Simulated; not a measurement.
# I6Cs2Te, PBE: a self-consistent calculation at fixed positions

Program: an electronic-structure code (development build), plane waves with its own PAW datasets. The cell is strained, with displaced atoms. It was generated, and needn't be a real material.

## Input

Lengths are in Å, energies in eV and positions fractional. Keys for the starting density, mixing and convergence are left out.

```yaml
crystal:
  lattice:
    - [-0.082502, 5.8345, 5.77447]
    - [5.814498, -0.082292, 5.77426]
    - [5.794451, 5.814243, -0.062245]
  atoms:
    - { symbol: I, position: [0.741247, 0.256092, 0.296819] }
    - { symbol: I, position: [0.265181, 0.725904, 0.250921] }
    - { symbol: I, position: [0.250674, 0.76006, 0.756427] }
    - { symbol: I, position: [0.749084, 0.235236, 0.734251] }
    - { symbol: I, position: [0.228555, 0.292271, 0.739652] }
    - { symbol: I, position: [0.716345, 0.739884, 0.274398] }
    - { symbol: Cs, position: [0.255887, 0.247632, 0.253524] }
    - { symbol: Cs, position: [0.793321, 0.686596, 0.72772] }
    - { symbol: Te, position: [0.973076, 0.034136, 0.991293] }
kpoints:
  mp_grid: { grid: [3, 3, 3], shift: [0.5, 0.5, 0.0] }
magnetization:
  spin_polarized: false
scf:
  occupations: { method: fermi_dirac, width: 0.0135 }
  lower_state_search: "off"
hamiltonian:
  pseudopotentials: { kind: paw }
  xc: pbe
basis:
  ecutwfc: 420
```

## Result

- Free energy: -63405.6732 eV per cell, -7045.0748 eV per atom (its zero depends on the PAW datasets)
- Energy extrapolated to zero smearing: -63405.6732 eV per cell
- Valence electrons: 136
- k-points at the start of the run: 14
- Spin: not polarised

Electrons near each atom are the smooth valence density's integral over a sphere (radii in Å: I 1.40, Cs 1.40, Te 1.40). The spheres may overlap, only waves up to 11 Å⁻¹ are summed, and the values aren't ionic charges.

| Atom | Electrons |
|---|---|
| I 1 | 15.05 |
| I 2 | 15.05 |
| I 3 | 15.05 |
| I 4 | 15.07 |
| I 5 | 15.06 |
| I 6 | 15.04 |
| Cs 7 | 6.68 |
| Cs 8 | 6.69 |
| Te 9 | 13.78 |

Long-wave Fourier components of the smooth valence density, as the integral over the cell of the density times exp(-iG·r), in electrons:

| h k l | d, Å | Re | Im |
|---|---|---|---|
| 1 0 0 | 6.781 | 11.8 | 1.88 |
| 0 1 0 | 6.780 | 5.63 | -2.95 |
| 0 0 1 | 6.750 | 4.16 | 1.24 |
| 1 1 1 | 6.655 | 8.53 | 0.42 |
| 1 0 1 | 5.865 | 28.8 | 3.80 |
| 0 1 1 | 5.845 | 30.4 | 1.56 |
| 1 1 0 | 5.805 | 30.1 | -1.83 |
| 1 -1 0 | 4.177 | -6.79 | 10.2 |
| 0 1 -1 | 4.148 | -4.16 | 0.72 |
| 1 0 -1 | 4.141 | -3.24 | -13.2 |
| 1 1 2 | 4.104 | -2.07 | 6.37 |
| 2 1 1 | 4.104 | -3.91 | -9.52 |
| 1 2 1 | 4.097 | -4.66 | 14.4 |
| 1 -1 1 | 3.556 | 11.6 | 2.15 |

This state isn't known to be the ground state.
